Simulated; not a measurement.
# CuO2Cr, r2SCAN +U: a self-consistent calculation at fixed positions

Program: an electronic-structure code (development build), plane waves with its own PAW datasets. The cell matches entry 8104066 of the Crystallography Open Database, at 0.975 times its volume per atom.

## Input

Lengths are in Å, energies in eV and positions fractional. Keys for the starting density, mixing and convergence are left out.

```yaml
crystal:
  lattice:
    - [1.47438008, 0.85123706, 5.6527655]
    - [-1.47438008, 0.85123706, 5.6527655]
    - [0.0, -1.70246421, 5.6527655]
  atoms:
    - { symbol: Cu, position: [0.0, 0.0, 0.0], spin: 1.0 }
    - { symbol: O, position: [0.10792, 0.10792, 0.10792] }
    - { symbol: O, position: [0.89208, 0.89208, 0.89208] }
    - { symbol: Cr, position: [0.5, 0.5, 0.5], spin: -3.0 }
kpoints:
  mp_grid: { grid: [7, 7, 7], shift: [0.0, 0.0, 0.0] }
magnetization:
  spin_polarized: true
scf:
  occupations: { method: tetrahedron }
hamiltonian:
  pseudopotentials: { kind: paw }
  xc: r2scan
  hubbard:
    projectors: all-electron-ortho-atomic
    sites:
      - { species: Cr, l: d, u: 3.21, j: 0.66 }
      - { species: Cu, l: d, u: 3.89, j: 0.66 }
basis:
  ecutwfc: 500
```

## Result

- Free energy: -11151.3316 eV per cell, -2787.8329 eV per atom (its zero depends on the PAW datasets)
- Valence electrons: 45
- k-points at the start of the run: 44
- Spin: collinear
- Total spin moment of the cell: about -3.0 μB

Electrons near each atom are the smooth valence density's integral over a sphere (radii in Å: Cu 1.40, O 0.95, Cr 1.40). The spheres may overlap, only waves up to 11 Å⁻¹ are summed, and the values aren't ionic charges. The spin moments are the program's own, from other spheres that don't overlap.

| Atom | Electrons | Spin moment, μB |
|---|---|---|
| Cu 1 | 19.08 | 0.00 |
| O 2 | 5.85 | -0.02 |
| O 3 | 5.85 | -0.02 |
| Cr 4 | 14.20 | -2.42 |

Long-wave Fourier components of the smooth valence density, as its integral over the cell times exp(-iG·r), in electrons:

| h k l | d, Å | Re | Im |
|---|---|---|---|
| 1 1 1 | 5.653 | 0.32 | 0.00 |
| 2 2 2 | 2.826 | 18.0 | 0.00 |
| 0 1 0 | 2.525 | 11.3 | 0.00 |
| 1 0 0 | 2.525 | 11.3 | 0.00 |
| 0 0 1 | 2.525 | 11.3 | 0.00 |
| 1 1 0 | 2.445 | 22.7 | 0.00 |
| 0 1 1 | 2.445 | 22.7 | 0.00 |
| 1 0 1 | 2.445 | 22.7 | 0.00 |
| 1 2 1 | 2.188 | 13.3 | 0.00 |
| 2 1 1 | 2.188 | 13.3 | 0.00 |
| 1 1 2 | 2.188 | 13.3 | 0.00 |
| 2 2 1 | 2.040 | -1.21 | 0.00 |
| 1 2 2 | 2.040 | -1.21 | 0.00 |
| 2 1 2 | 2.040 | -1.21 | 0.00 |

This state isn't known to be the ground state.
